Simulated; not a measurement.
# C3K3Nd3, PBE: a self-consistent calculation at fixed positions

Program: an electronic-structure code (development build), plane waves with its own PAW datasets. The cell is a known structure type with other elements put in, then strained and with its atoms displaced. It was generated, and needn't be a real material.

## Input

Lengths are in Å, energies in eV and positions fractional. Keys for the starting density, mixing and convergence are left out.

```yaml
crystal:
  lattice:
    - [3.964304, 6.586488, 0.072971]
    - [-3.888701, 6.542839, 0.003243]
    - [0.034837, 0.021984, 3.959324]
  atoms:
    - { symbol: C, position: [0.998759, 0.012904, 0.515727] }
    - { symbol: K, position: [0.236992, 0.766463, 0.006461] }
    - { symbol: K, position: [0.765216, 0.002907, 0.914104] }
    - { symbol: K, position: [0.022698, 0.2239, 0.984391] }
    - { symbol: Nd, position: [0.579044, 0.42402, 0.527444] }
    - { symbol: Nd, position: [0.405671, 0.013859, 0.53301] }
    - { symbol: Nd, position: [0.990989, 0.558926, 0.520117] }
    - { symbol: C, position: [0.331888, 0.323072, 0.999322] }
    - { symbol: C, position: [0.663414, 0.67448, 0.979243] }
kpoints:
  mp_grid: { grid: [3, 3, 5], shift: [0.5, 0.0, 0.5] }
magnetization:
  spin_polarized: false
scf:
  occupations: { method: fermi_dirac }
  lower_state_search: "off"
hamiltonian:
  pseudopotentials: { kind: paw }
  xc: pbe
basis:
  ecutwfc: 420
```

## Result

- Free energy: -27343.4276 eV per cell, -3038.1586 eV per atom (its zero depends on the PAW datasets)
- Energy extrapolated to zero smearing: -27342.4365 eV per cell
- Valence electrons: 81
- k-points at the start of the run: 23
- Spin: not polarised

Electrons near each atom are the smooth valence density's integral over a sphere (radii in Å: C 1.06, K 1.40, Nd 1.40). The spheres may overlap, only waves up to 11 Å⁻¹ are summed, and the values aren't ionic charges.

| Atom | Electrons |
|---|---|
| C 1 | 3.37 |
| K 2 | 8.02 |
| K 3 | 8.07 |
| K 4 | 8.11 |
| Nd 5 | 11.48 |
| Nd 6 | 11.51 |
| Nd 7 | 11.49 |
| C 8 | 3.30 |
| C 9 | 3.28 |

Long-wave Fourier components of the smooth valence density, as its integral over the cell times exp(-iG·r), in electrons:

| h k l | d, Å | Re | Im |
|---|---|---|---|
| 1 0 0 | 6.772 | 0.74 | -1.45 |
| 0 1 0 | 6.706 | 0.59 | -2.60 |
| 1 1 0 | 6.564 | -1.17 | -2.87 |
| 0 0 1 | 3.959 | -4.88 | 8.65 |
| 1 -1 0 | 3.926 | -3.96 | -4.93 |
| 2 1 0 | 3.841 | -8.71 | 3.06 |
| 1 2 0 | 3.804 | -3.88 | -1.82 |
| 1 0 1 | 3.449 | 2.94 | -2.13 |
| 0 1 -1 | 3.423 | 6.36 | -0.98 |
| 1 1 1 | 3.407 | 5.14 | -0.09 |
| 0 1 1 | 3.395 | 8.16 | 4.05 |
| 1 0 -1 | 3.387 | 9.08 | -0.85 |
| 2 0 0 | 3.386 | 8.88 | 0.08 |
| 1 1 -1 | 3.373 | 8.04 | 1.50 |

This state isn't known to be the ground state.
